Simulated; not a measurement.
# F6CdPd, PBE with spin-orbit coupling: a self-consistent calculation at fixed positions

Program: an electronic-structure code (development build), plane waves with its own PAW datasets. The cell is strained, with displaced atoms. It was generated, and needn't be a real material.

## Input

Lengths are in Å, energies in eV and positions fractional. Keys for the starting density, mixing and convergence are left out.

```yaml
crystal:
  lattice:
    - [5.138764, 0.059142, -0.066589]
    - [-2.518163, 4.25226, 0.087529]
    - [-2.615184, 1.456838, 5.015688]
  atoms:
    - { symbol: F, position: [0.265478, 0.0734, 0.734606] }
    - { symbol: F, position: [0.928952, 0.424785, 0.735341] }
    - { symbol: F, position: [0.605905, 0.73931, 0.741672] }
    - { symbol: F, position: [0.727242, 0.879683, 0.268029] }
    - { symbol: F, position: [0.066004, 0.55093, 0.257379] }
    - { symbol: F, position: [0.432597, 0.249377, 0.263093] }
    - { symbol: Cd, position: [0.496312, 0.510076, 0.497447] }
    - { symbol: Pd, position: [0.981489, 0.988968, 0.003797], spin: 1, spin_axis: [-0.44772, 0.24941, 0.85869] }
kpoints:
  mp_grid: { grid: [4, 5, 4], shift: [0.5, 0.5, 0.5] }
magnetization:
  noncollinear: true
  spin_orbit: true
scf:
  occupations: { method: fermi_dirac }
hamiltonian:
  pseudopotentials: { kind: paw_fr }
  xc: pbe
basis:
  ecutwfc: 420
```

## Result

- Free energy: -20075.6507 eV per cell, -2509.4563 eV per atom (its zero depends on the PAW datasets)
- Energy extrapolated to zero smearing: -20075.6194 eV per cell
- Valence electrons: 80
- k-points at the start of the run: 80
- Spin: spinor wavefunctions, with every site's spin moment under 0.01 μB

Electrons near each atom are the smooth valence density's integral over a sphere (radii in Å: F 0.96, Cd 1.40, Pd 1.40). The spheres may overlap, only waves up to 11 Å⁻¹ are summed, and the values aren't ionic charges.

| Atom | Electrons |
|---|---|
| F 1 | 6.60 |
| F 2 | 6.62 |
| F 3 | 6.69 |
| F 4 | 6.68 |
| F 5 | 6.63 |
| F 6 | 6.61 |
| Cd 7 | 19.34 |
| Pd 8 | 16.81 |

Long-wave Fourier components of the smooth valence density, as its integral over the cell times exp(-iG·r), in electrons:

| h k l | d, Å | Re | Im |
|---|---|---|---|
| 0 0 1 | 4.962 | -5.08 | -0.61 |
| 1 0 0 | 4.254 | -2.85 | 2.64 |
| 1 -1 -1 | 4.223 | -3.17 | -0.23 |
| 0 1 0 | 4.086 | -3.73 | 2.50 |
| 1 0 -1 | 3.837 | 27.7 | 0.82 |
| 0 1 1 | 3.751 | 27.2 | 0.99 |
| 1 -1 0 | 3.705 | 27.9 | 0.89 |
| 1 -1 -2 | 2.880 | 24.7 | 1.83 |
| 1 0 1 | 2.842 | 24.4 | 2.13 |
| 0 1 -1 | 2.774 | 23.5 | -0.71 |
| 2 -1 -1 | 2.568 | 11.8 | 4.41 |
| 1 1 0 | 2.520 | 3.74 | 0.05 |
| 1 0 -2 | 2.486 | -0.74 | 1.38 |
| 0 0 2 | 2.481 | -7.18 | -0.08 |

This state isn't known to be the ground state.
